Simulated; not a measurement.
# BC2N, a composed functional: a self-consistent calculation at fixed positions

Program: an electronic-structure code (development build), plane waves with its own PAW datasets. The cell is strained, with displaced atoms. It was generated, and needn't be a real material.

## Input

Lengths are in Å, energies in eV and positions fractional. Keys for the starting density, mixing and convergence are left out.

```yaml
crystal:
  lattice:
    - [2.538317, 0.003962, -0.002619]
    - [0.003922, 2.508918, 0.002365]
    - [-0.003716, 0.003391, 3.575154]
  atoms:
    - { symbol: B, position: [0.484203, 0.997948, 0.105878] }
    - { symbol: C, position: [0.992689, 0.009563, 0.86163] }
    - { symbol: C, position: [0.997091, 0.495408, 0.63] }
    - { symbol: "N", position: [0.503616, 0.51724, 0.375735] }
kpoints:
  mp_grid: { grid: [5, 5, 4], shift: [0, 0, 0] }
magnetization:
  spin_polarized: false
scf:
  occupations: { method: fermi_dirac }
hamiltonian:
  pseudopotentials: { kind: paw }
  xc:
    exchange: pbe
    correlation: pbe
    exx: { coeff: 0.42, omega: 0.335 }
basis:
  ecutwfc: 420
```

## Result

The hybrid ran on the mesh above. Its free energy and density were then corrected to a 7×7×5 mesh, by adding the change that a PBE run showed between the two meshes.

- Free energy: -1042.2345 eV per cell, -260.5586 eV per atom (its zero depends on the PAW datasets)
- Valence electrons: 16
- k-points at the start of the run: 51
- Spin: not polarised

Electrons near each atom are the smooth valence density's integral over a sphere (radii in Å: B 1.15, C 1.06, N 1.02). The spheres may overlap, only waves up to 11 Å⁻¹ are summed, and the values aren't ionic charges.

| Atom | Electrons |
|---|---|
| B 1 | 4.39 |
| C 2 | 4.91 |
| C 3 | 4.64 |
| N 4 | 5.45 |

Long-wave Fourier components of the smooth valence density, as the integral over the cell of the density times exp(-iG·r), in electrons:

| h k l | d, Å | Re | Im |
|---|---|---|---|
| 0 0 1 | 3.575 | -1.19 | 0.35 |
| 1 0 0 | 2.538 | -0.11 | 0.09 |
| 0 1 0 | 2.509 | -1.45 | 0.14 |
| 1 0 -1 | 2.072 | 1.23 | -4.11 |
| 1 0 1 | 2.068 | 1.10 | 3.98 |
| 0 1 1 | 2.055 | 4.15 | 1.13 |
| 0 1 -1 | 2.052 | 3.62 | -1.54 |
| 0 0 2 | 1.788 | -0.14 | 1.45 |
| 1 1 0 | 1.787 | 1.42 | -0.33 |
| 1 -1 0 | 1.782 | 1.41 | 0.23 |
| 1 1 -1 | 1.599 | -0.09 | 0.92 |
| 1 1 1 | 1.599 | -0.29 | -0.69 |
| 1 -1 -1 | 1.596 | -0.21 | 0.75 |
| 1 -1 1 | 1.593 | -0.18 | -0.87 |

This state isn't known to be the ground state.
